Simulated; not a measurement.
# As2EuZn2, r2SCAN: a self-consistent calculation at fixed positions

Program: an electronic-structure code (development build), plane waves with its own PAW datasets. The cell is a known structure type with other elements put in, at an estimated volume. It was generated, and needn't be a real material.

## Input

Lengths are in Å, energies in eV and positions fractional. Keys for the starting density, mixing and convergence are left out.

```yaml
crystal:
  lattice:
    - [4.298398, 0.0, 0.0]
    - [-2.149199, 3.722524, 0.0]
    - [0.0, 0.0, 7.239733]
  atoms:
    - { symbol: As, position: [0.3333, 0.6667, 0.2583] }
    - { symbol: As, position: [0.6667, 0.3333, 0.7417] }
    - { symbol: Eu, position: [0.0, 0.0, 0.0] }
    - { symbol: Zn, position: [0.3333, 0.6667, 0.6303] }
    - { symbol: Zn, position: [0.6667, 0.3333, 0.3697] }
kpoints:
  mp_grid: { grid: [5, 5, 3], shift: [0.0, 0.0, 0.5] }
magnetization:
  spin_polarized: false
scf:
  occupations: { method: cold, width: 0.0147 }
hamiltonian:
  pseudopotentials: { kind: paw }
  xc: r2scan
basis:
  ecutwfc: 500
```

## Result

- Free energy: -25156.9477 eV per cell, -5031.3895 eV per atom (its zero depends on the PAW datasets)
- Energy extrapolated to zero smearing: -25156.9474 eV per cell
- Valence electrons: 71
- k-points at the start of the run: 38 (the crystal's symmetry wasn't imposed)
- Spin: not polarised

Electrons near each atom are the smooth valence density's integral over a sphere (radii in Å: As 1.40, Eu 1.40, Zn 1.40). The spheres may overlap, only waves up to 11 Å⁻¹ are summed, and the values aren't ionic charges.

| Atom | Electrons |
|---|---|
| As 1 | 14.19 |
| As 2 | 14.19 |
| Eu 3 | 14.71 |
| Zn 4 | 11.14 |
| Zn 5 | 11.14 |

Long-wave Fourier components of the smooth valence density, as its integral over the cell times exp(-iG·r), in electrons:

| h k l | d, Å | Re | Im |
|---|---|---|---|
| 0 0 1 | 7.240 | -1.65 | 0.00 |
| 0 1 0 | 3.723 | -9.42 | 0.00 |
| 1 0 0 | 3.723 | -9.42 | 0.00 |
| 1 -1 0 | 3.723 | -9.45 | 0.00 |
| 0 0 2 | 3.620 | -12.6 | 0.00 |
| 0 1 1 | 3.311 | 24.4 | 0.00 |
| 0 1 -1 | 3.311 | 9.63 | 0.00 |
| 1 0 1 | 3.311 | 9.63 | 0.00 |
| 1 0 -1 | 3.311 | 24.4 | 0.00 |
| 1 -1 1 | 3.311 | 24.4 | 0.00 |
| 1 -1 -1 | 3.311 | 9.65 | 0.00 |
| 0 1 2 | 2.595 | 29.7 | 0.00 |
| 0 1 -2 | 2.595 | 6.19 | 0.00 |
| 1 0 2 | 2.595 | 6.19 | 0.00 |

This state isn't known to be the ground state.
